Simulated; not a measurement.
# GaMn2C, PBEsol: a self-consistent calculation at fixed positions

Program: an electronic-structure code (development build), plane waves with its own PAW datasets. The cell is a crystal's, with a point defect. It was generated, and needn't be a real material.

## Input

Lengths are in Å, energies in eV and positions fractional. Keys for the starting density, mixing and convergence are left out.

```yaml
crystal:
  lattice:
    - [3.987071, -0.00277, -0.032646]
    - [-0.00277, 3.960809, -0.005112]
    - [-0.032646, -0.005112, 3.986857]
  atoms:
    - { symbol: Ga, position: [0.013705, 0.014805, 0.008207] }
    - { symbol: Mn, position: [0.993289, 0.499796, 0.516314] }
    - { symbol: Mn, position: [0.48701, 0.029595, 0.51394] }
    - { symbol: C, position: [0.493776, 0.511642, 0.486835] }
kpoints:
  mp_grid: { grid: [5, 5, 5], shift: [0.5, 0.5, 0.5] }
magnetization:
  spin_polarized: false
scf:
  occupations: { method: methfessel_paxton, width: 0.2199 }
  lower_state_search: "off"
hamiltonian:
  pseudopotentials: { kind: paw }
  xc: pbesol
basis:
  ecutwfc: 420
```

## Result

- Free energy: -11724.4568 eV per cell, -2931.1142 eV per atom (its zero depends on the PAW datasets)
- Energy extrapolated to zero smearing: -11724.4555 eV per cell
- Valence electrons: 47
- k-points at the start of the run: 63
- Spin: not polarised

Electrons near each atom are the smooth valence density's integral over a sphere (radii in Å: Ga 1.40, Mn 1.40, C 1.06). The spheres may overlap, only waves up to 11 Å⁻¹ are summed, and the values aren't ionic charges.

| Atom | Electrons |
|---|---|
| Ga 1 | 11.76 |
| Mn 2 | 14.63 |
| Mn 3 | 14.69 |
| C 4 | 3.75 |

Long-wave Fourier components of the smooth valence density, as the integral over the cell of the density times exp(-iG·r), in electrons:

| h k l | d, Å | Re | Im |
|---|---|---|---|
| 1 0 0 | 3.987 | 7.35 | -1.48 |
| 0 0 1 | 3.986 | -16.5 | 1.51 |
| 0 1 0 | 3.961 | 7.10 | -2.99 |
| 1 0 -1 | 2.842 | 10.8 | -0.15 |
| 0 1 -1 | 2.813 | 10.7 | 1.35 |
| 1 -1 0 | 2.812 | -8.57 | -2.75 |
| 1 1 0 | 2.808 | -9.00 | -1.04 |
| 0 1 1 | 2.806 | 11.0 | 0.48 |
| 1 0 1 | 2.796 | 10.7 | -0.39 |
| 1 1 -1 | 2.310 | 23.0 | 0.26 |
| 1 -1 -1 | 2.308 | 22.5 | 4.57 |
| 1 -1 1 | 2.287 | 22.9 | 0.39 |
| 1 1 1 | 2.281 | 22.6 | -3.92 |
| 2 0 0 | 1.993 | 22.5 | 0.71 |

This state isn't known to be the ground state. Spin polarisation was switched off, and a magnetic state may lie much lower.
